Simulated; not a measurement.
# Li4Se4Si, r2SCAN: a self-consistent calculation at fixed positions

Program: an electronic-structure code (development build), plane waves with its own PAW datasets. The cell is a crystal's, with a point defect. It was generated, and needn't be a real material.

## Input

Lengths are in Å, energies in eV and positions fractional. Keys for the starting density, mixing and convergence are left out.

```yaml
crystal:
  lattice:
    - [-2.74163, 5.557245, 2.722737]
    - [2.702569, -2.725092, 5.299352]
    - [2.612055, 2.697984, 0.031703]
  atoms:
    - { symbol: Li, position: [0.957919, 0.028473, 0.026429] }
    - { symbol: Li, position: [0.993471, 0.503608, 0.436834] }
    - { symbol: Li, position: [0.508072, 0.733677, 0.762355] }
    - { symbol: Li, position: [0.48419, 0.234795, 0.282815] }
    - { symbol: Se, position: [0.238157, 0.386954, 0.889242] }
    - { symbol: Se, position: [0.241351, 0.881384, 0.326243] }
    - { symbol: Se, position: [0.757606, 0.125307, 0.622614] }
    - { symbol: Se, position: [0.758866, 0.625467, 0.12154] }
    - { symbol: Si, position: [0.105634, 0.212292, 0.404884] }
kpoints:
  mp_grid: { grid: [3, 3, 5], shift: [0.5, 0.5, 0.0] }
magnetization:
  spin_polarized: false
scf:
  occupations: { method: fermi_dirac }
  lower_state_search: "off"
hamiltonian:
  pseudopotentials: { kind: paw }
  xc: r2scan
total_charge: 1
basis:
  ecutwfc: 500
```

## Result

- Free energy: -23384.3752 eV per cell, -2598.2639 eV per atom (its zero depends on the PAW datasets)
- Energy extrapolated to zero smearing: -23384.3123 eV per cell
- Valence electrons: 79
- k-points at the start of the run: 23
- Spin: not polarised

Electrons near each atom are the smooth valence density's integral over a sphere (radii in Å: Li 1.40, Se 1.40, Si 1.40). The spheres may overlap, only waves up to 11 Å⁻¹ are summed, and the values aren't ionic charges.

| Atom | Electrons |
|---|---|
| Li 1 | 3.18 |
| Li 2 | 3.09 |
| Li 3 | 2.65 |
| Li 4 | 2.73 |
| Se 5 | 15.31 |
| Se 6 | 14.94 |
| Se 7 | 15.17 |
| Se 8 | 14.86 |
| Si 9 | 3.97 |

Long-wave Fourier components of the smooth valence density, as its integral over the cell times exp(-iG·r), in electrons:

| h k l | d, Å | Re | Im |
|---|---|---|---|
| 0 1 0 | 6.422 | 0.35 | -2.73 |
| 1 0 0 | 6.313 | 5.66 | -0.92 |
| 1 -1 0 | 5.006 | 1.36 | 2.55 |
| 1 1 0 | 4.125 | -1.02 | -1.58 |
| 1 0 1 | 3.633 | -4.00 | -4.30 |
| 0 0 1 | 3.563 | 2.45 | -4.95 |
| 1 -1 1 | 3.237 | -6.33 | 0.13 |
| 0 2 0 | 3.211 | 1.42 | -2.17 |
| 0 1 1 | 3.192 | -0.40 | 1.52 |
| 2 0 0 | 3.156 | -37.1 | -0.32 |
| 1 -2 0 | 3.113 | -37.7 | -1.30 |
| 1 1 1 | 3.092 | -36.8 | 0.03 |
| 2 -1 0 | 3.075 | 0.37 | 1.70 |
| 0 1 -1 | 3.044 | -35.8 | 5.14 |

This state isn't known to be the ground state.
